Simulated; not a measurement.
# GeRb2Cl6, PBE: a self-consistent calculation at fixed positions

Program: an electronic-structure code (development build), plane waves with its own PAW datasets. The cell is a crystal's, with a point defect. It was generated, and needn't be a real material. It carries a charge of +1 e.

## Input

Lengths are in Å, energies in eV and positions fractional. Keys for the starting density, mixing and convergence are left out.

```yaml
crystal:
  lattice:
    - [0.016407, 5.068489, 4.801737]
    - [4.905792, -0.071399, 4.889544]
    - [4.665203, 4.915707, 0.16919]
  atoms:
    - { symbol: Ge, position: [0.986894, 0.989635, 0.005685] }
    - { symbol: Rb, position: [0.261727, 0.271992, 0.200449] }
    - { symbol: Rb, position: [0.749837, 0.762068, 0.748115] }
    - { symbol: Cl, position: [0.7667, 0.242222, 0.216437] }
    - { symbol: Cl, position: [0.206875, 0.727496, 0.226981] }
    - { symbol: Cl, position: [0.210239, 0.7632, 0.782644] }
    - { symbol: Cl, position: [0.766208, 0.221453, 0.74203] }
    - { symbol: Cl, position: [0.226053, 0.302544, 0.729548] }
    - { symbol: Cl, position: [0.766536, 0.785643, 0.219244] }
kpoints:
  mp_grid: { grid: [3, 3, 4], shift: [0.5, 0.5, 0.5] }
magnetization:
  spin_polarized: false
scf:
  occupations: { method: fermi_dirac, width: 0.0161 }
  lower_state_search: "off"
hamiltonian:
  pseudopotentials: { kind: paw }
  xc: pbe
total_charge: 1
basis:
  ecutwfc: 420
```

## Result

- Free energy: -17320.2947 eV per cell, -1924.4772 eV per atom (its zero depends on the PAW datasets)
- Energy extrapolated to zero smearing: -17320.2893 eV per cell
- Valence electrons: 73
- k-points at the start of the run: 18
- Spin: not polarised

Electrons near each atom are the smooth valence density's integral over a sphere (radii in Å: Ge 1.40, Rb 1.40, Cl 1.28). The spheres may overlap, only waves up to 11 Å⁻¹ are summed, and the values aren't ionic charges.

| Atom | Electrons |
|---|---|
| Ge 1 | 13.58 |
| Rb 2 | 7.46 |
| Rb 3 | 7.44 |
| Cl 4 | 6.16 |
| Cl 5 | 6.21 |
| Cl 6 | 6.24 |
| Cl 7 | 6.14 |
| Cl 8 | 6.05 |
| Cl 9 | 6.36 |

Long-wave Fourier components of the smooth valence density, as the integral over the cell of the density times exp(-iG·r), in electrons:

| h k l | d, Å | Re | Im |
|---|---|---|---|
| 0 1 0 | 5.756 | 12.1 | 0.99 |
| 1 1 1 | 5.649 | 14.8 | 2.21 |
| 1 0 0 | 5.607 | 17.2 | 1.37 |
| 0 0 1 | 5.383 | 17.2 | 0.08 |
| 1 0 1 | 5.023 | 9.89 | -0.19 |
| 0 1 1 | 4.768 | 9.62 | 1.27 |
| 1 1 0 | 4.755 | 9.35 | 9.32 |
| 1 -1 0 | 3.541 | 11.7 | 3.25 |
| 2 1 1 | 3.486 | 12.9 | 0.30 |
| 1 2 1 | 3.463 | 11.0 | 7.57 |
| 0 1 -1 | 3.422 | 11.7 | 1.34 |
| 1 1 2 | 3.381 | 12.5 | -0.83 |
| 1 0 -1 | 3.279 | 11.7 | -0.12 |
| 1 -1 1 | 3.039 | 8.33 | -0.40 |

This state isn't known to be the ground state.
